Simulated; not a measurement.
# CoF3, PBE +U: a self-consistent calculation at fixed positions

Program: an electronic-structure code (development build), plane waves with its own PAW datasets. The cell is a known structure type with other elements put in, at an estimated volume. It was generated, and needn't be a real material.

## Input

Lengths are in Å, energies in eV and positions fractional. Keys for the starting density, mixing and convergence are left out.

```yaml
crystal:
  lattice:
    - [3.71708608, 0.0, 0.0]
    - [0.0, 3.71708608, 0.0]
    - [0.0, 0.0, 3.71708608]
  atoms:
    - { symbol: Co, position: [0.0, 0.0, 0.0], spin: 4.0 }
    - { symbol: F, position: [0.5, 0.0, 0.0] }
    - { symbol: F, position: [0.0, 0.5, 0.0] }
    - { symbol: F, position: [0.0, 0.0, 0.5] }
kpoints:
  mp_grid: { grid: [5, 5, 5], shift: [0.0, 0.0, 0.0] }
magnetization:
  spin_polarized: true
scf:
  occupations: { method: fermi_dirac }
hamiltonian:
  pseudopotentials: { kind: paw }
  xc: pbe
  hubbard:
    projectors: all-electron-ortho-atomic
    sites: [{ species: Co, l: d, u_eff: 6.37 }]
basis:
  ecutwfc: 420
```

## Result

- Free energy: -7547.1805 eV per cell, -1886.7951 eV per atom (its zero depends on the PAW datasets)
- Energy extrapolated to zero smearing: -7547.1804 eV per cell
- Valence electrons: 38
- k-points at the start of the run: 63 (the crystal's symmetry wasn't imposed)
- Spin: collinear
- Total spin moment of the cell: about 4.0 μB

Electrons near each atom are the smooth valence density's integral over a sphere (radii in Å: Co 1.39, F 0.96). The spheres may overlap, only waves up to 11 Å⁻¹ are summed, and the values aren't ionic charges. The spin moments are the program's own, from other spheres that don't overlap.

| Atom | Electrons | Spin moment, μB |
|---|---|---|
| Co 1 | 17.60 | 3.20 |
| F 2 | 6.79 | 0.15 |
| F 3 | 6.78 | 0.18 |
| F 4 | 6.78 | 0.18 |

Eigenvalues of the Hubbard occupation matrices (spin up; spin down):

- Co 1 3d: 0.99 0.99 1.00 1.00 1.00; 0.10 0.12 0.20 0.21 1.00

Long-wave Fourier components of the smooth valence density, as the integral over the cell of the density times exp(-iG·r), in electrons:

| h k l | d, Å | Re | Im |
|---|---|---|---|
| 0 0 1 | 3.717 | 19.3 | 0.00 |
| 0 1 0 | 3.717 | 19.3 | 0.00 |
| 1 0 0 | 3.717 | 19.2 | 0.00 |
| 0 1 1 | 2.628 | 6.19 | 0.00 |
| 0 1 -1 | 2.628 | 6.36 | 0.00 |
| 1 0 1 | 2.628 | 6.24 | 0.00 |
| 1 0 -1 | 2.628 | 6.24 | 0.00 |
| 1 1 0 | 2.628 | 6.24 | 0.00 |
| 1 -1 0 | 2.628 | 6.24 | 0.00 |
| 1 1 1 | 2.146 | -2.96 | 0.00 |
| 1 1 -1 | 2.146 | -2.86 | 0.00 |
| 1 -1 1 | 2.146 | -2.86 | 0.00 |
| 1 -1 -1 | 2.146 | -2.96 | 0.00 |
| 0 0 2 | 1.859 | 20.0 | 0.00 |

This state isn't known to be the ground state.
